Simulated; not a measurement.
# S6P2Bi2, PBE: a self-consistent calculation at fixed positions

Program: an electronic-structure code (development build), plane waves with its own PAW datasets. The cell is a known structure type with other elements put in, then strained and with its atoms displaced. It was generated, and needn't be a real material.

## Input

Lengths are in Å, energies in eV and positions fractional. Keys for the starting density, mixing and convergence are left out.

```yaml
crystal:
  lattice:
    - [6.438488, 0.003232, -0.016419]
    - [-3.138366, 5.623906, 0.005072]
    - [-2.002863, -2.018014, 6.751133]
  atoms:
    - { symbol: S, position: [0.068089, 0.324211, 0.187265] }
    - { symbol: S, position: [0.913063, 0.65819, 0.808152] }
    - { symbol: S, position: [0.296401, 0.259196, 0.731198] }
    - { symbol: S, position: [0.71823, 0.741287, 0.266723] }
    - { symbol: S, position: [0.502389, 0.153454, 0.281686] }
    - { symbol: S, position: [0.49098, 0.85452, 0.718406] }
    - { symbol: P, position: [0.444832, 0.442325, 0.337679] }
    - { symbol: P, position: [0.533634, 0.55914, 0.665765] }
    - { symbol: Bi, position: [0.879048, 0.257147, 0.662203] }
    - { symbol: Bi, position: [0.129185, 0.75203, 0.339252] }
kpoints:
  mp_grid: { grid: [4, 4, 3], shift: [0.0, 0.0, 0.0] }
magnetization:
  spin_polarized: false
scf:
  occupations: { method: fermi_dirac }
  lower_state_search: "off"
hamiltonian:
  pseudopotentials: { kind: paw }
  xc: pbe
basis:
  ecutwfc: 420
```

## Result

- Free energy: -31716.6769 eV per cell, -3171.6677 eV per atom (its zero depends on the PAW datasets)
- Energy extrapolated to zero smearing: -31716.6012 eV per cell
- Valence electrons: 76
- k-points at the start of the run: 26
- Spin: not polarised

Electrons near each atom are the smooth valence density's integral over a sphere (radii in Å: S 1.32, P 1.39, Bi 1.40). The spheres may overlap, only waves up to 11 Å⁻¹ are summed, and the values aren't ionic charges.

| Atom | Electrons |
|---|---|
| S 1 | 5.39 |
| S 2 | 5.39 |
| S 3 | 5.49 |
| S 4 | 5.40 |
| S 5 | 5.39 |
| S 6 | 5.41 |
| P 7 | 5.26 |
| P 8 | 5.40 |
| Bi 9 | 12.76 |
| Bi 10 | 12.77 |

Long-wave Fourier components of the smooth valence density, as its integral over the cell times exp(-iG·r), in electrons:

| h k l | d, Å | Re | Im |
|---|---|---|---|
| 0 0 1 | 6.745 | -17.0 | 0.16 |
| 1 -1 0 | 5.521 | -6.96 | -0.23 |
| 0 1 0 | 5.389 | -6.61 | -0.35 |
| 1 0 0 | 5.208 | 6.66 | -0.46 |
| 1 0 -1 | 5.174 | 10.0 | 1.06 |
| 0 1 -1 | 4.961 | -11.2 | 0.67 |
| 1 -1 -1 | 4.513 | 15.5 | 0.48 |
| 1 -1 1 | 4.066 | -4.73 | -0.33 |
| 0 1 1 | 3.721 | 10.9 | -0.85 |
| 1 0 1 | 3.528 | -9.42 | 0.33 |
| 1 0 -2 | 3.496 | -9.24 | 0.24 |
| 0 0 2 | 3.373 | -25.7 | -0.10 |
| 0 1 -2 | 3.319 | 18.3 | -0.06 |
| 1 1 -1 | 3.253 | -20.9 | 0.51 |

This state isn't known to be the ground state.
